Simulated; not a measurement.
# Ge4Pd4, r2SCAN +U: a self-consistent calculation at fixed positions

Program: an electronic-structure code (development build), plane waves with its own PAW datasets. The cell is a known structure type with other elements put in, at an estimated volume. It was generated, and needn't be a real material.

## Input

Lengths are in Å, energies in eV and positions fractional. Keys for the starting density, mixing and convergence are left out.

```yaml
crystal:
  lattice:
    - [5.830283, 0.0, 0.0]
    - [0.0, 3.566544, 0.0]
    - [0.0, 0.0, 5.654728]
  atoms:
    - { symbol: Ge, position: [0.59, 0.25, 0.182] }
    - { symbol: Ge, position: [0.91, 0.25, 0.682] }
    - { symbol: Ge, position: [0.09, 0.75, 0.318] }
    - { symbol: Ge, position: [0.41, 0.75, 0.818] }
    - { symbol: Pd, position: [0.182, 0.25, 0.007] }
    - { symbol: Pd, position: [0.318, 0.25, 0.507] }
    - { symbol: Pd, position: [0.682, 0.75, 0.493] }
    - { symbol: Pd, position: [0.818, 0.75, 0.993] }
kpoints:
  mp_grid: { grid: [3, 5, 3], shift: [0.5, 0.0, 0.0] }
magnetization:
  spin_polarized: false
scf:
  occupations: { method: fermi_dirac }
  lower_state_search: "off"
hamiltonian:
  pseudopotentials: { kind: paw }
  xc: r2scan
  hubbard: { projectors: atomic, sites: [{ species: Pd, l: d, u_eff: 0.66 }] }
basis:
  ecutwfc: 500
```

## Result

- Free energy: -45156.8184 eV per cell, -5644.6023 eV per atom (its zero depends on the PAW datasets)
- Energy extrapolated to zero smearing: -45156.7862 eV per cell
- Valence electrons: 128
- k-points at the start of the run: 12
- Spin: not polarised

Electrons near each atom are the smooth valence density's integral over a sphere (radii in Å: Ge 1.40, Pd 1.40). The spheres may overlap, only waves up to 11 Å⁻¹ are summed, and the values aren't ionic charges.

| Atom | Electrons |
|---|---|
| Ge 1 | 13.26 |
| Ge 2 | 13.26 |
| Ge 3 | 13.26 |
| Ge 4 | 13.26 |
| Pd 5 | 17.77 |
| Pd 6 | 17.77 |
| Pd 7 | 17.77 |
| Pd 8 | 17.77 |

Eigenvalues of the Hubbard occupation matrices (for one spin):

- Pd 5 4d: 0.94 0.95 0.97 0.98 0.99
- Pd 6 4d: 0.94 0.95 0.97 0.98 0.99
- Pd 7 4d: 0.94 0.95 0.97 0.98 0.99
- Pd 8 4d: 0.94 0.95 0.97 0.98 0.99

Long-wave Fourier components of the smooth valence density, as its integral over the cell times exp(-iG·r), in electrons:

| h k l | d, Å | Re | Im |
|---|---|---|---|
| 1 0 1 | 4.059 | 7.66 | 0.00 |
| 1 0 -1 | 4.059 | 7.66 | 0.00 |
| 1 1 0 | 3.042 | -22.1 | 0.00 |
| 1 -1 0 | 3.042 | 22.1 | 0.00 |
| 2 0 0 | 2.915 | -13.8 | 0.00 |
| 0 0 2 | 2.827 | 19.8 | 0.00 |
| 1 1 1 | 2.679 | 27.0 | 0.00 |
| 1 1 -1 | 2.679 | -27.0 | 0.00 |
| 1 -1 1 | 2.679 | -27.0 | 0.00 |
| 1 -1 -1 | 2.679 | 27.0 | 0.00 |
| 2 0 1 | 2.591 | -30.4 | 0.00 |
| 2 0 -1 | 2.591 | 30.4 | 0.00 |
| 1 0 2 | 2.544 | 10.9 | 0.00 |
| 1 0 -2 | 2.544 | -10.9 | 0.00 |

This state isn't known to be the ground state.
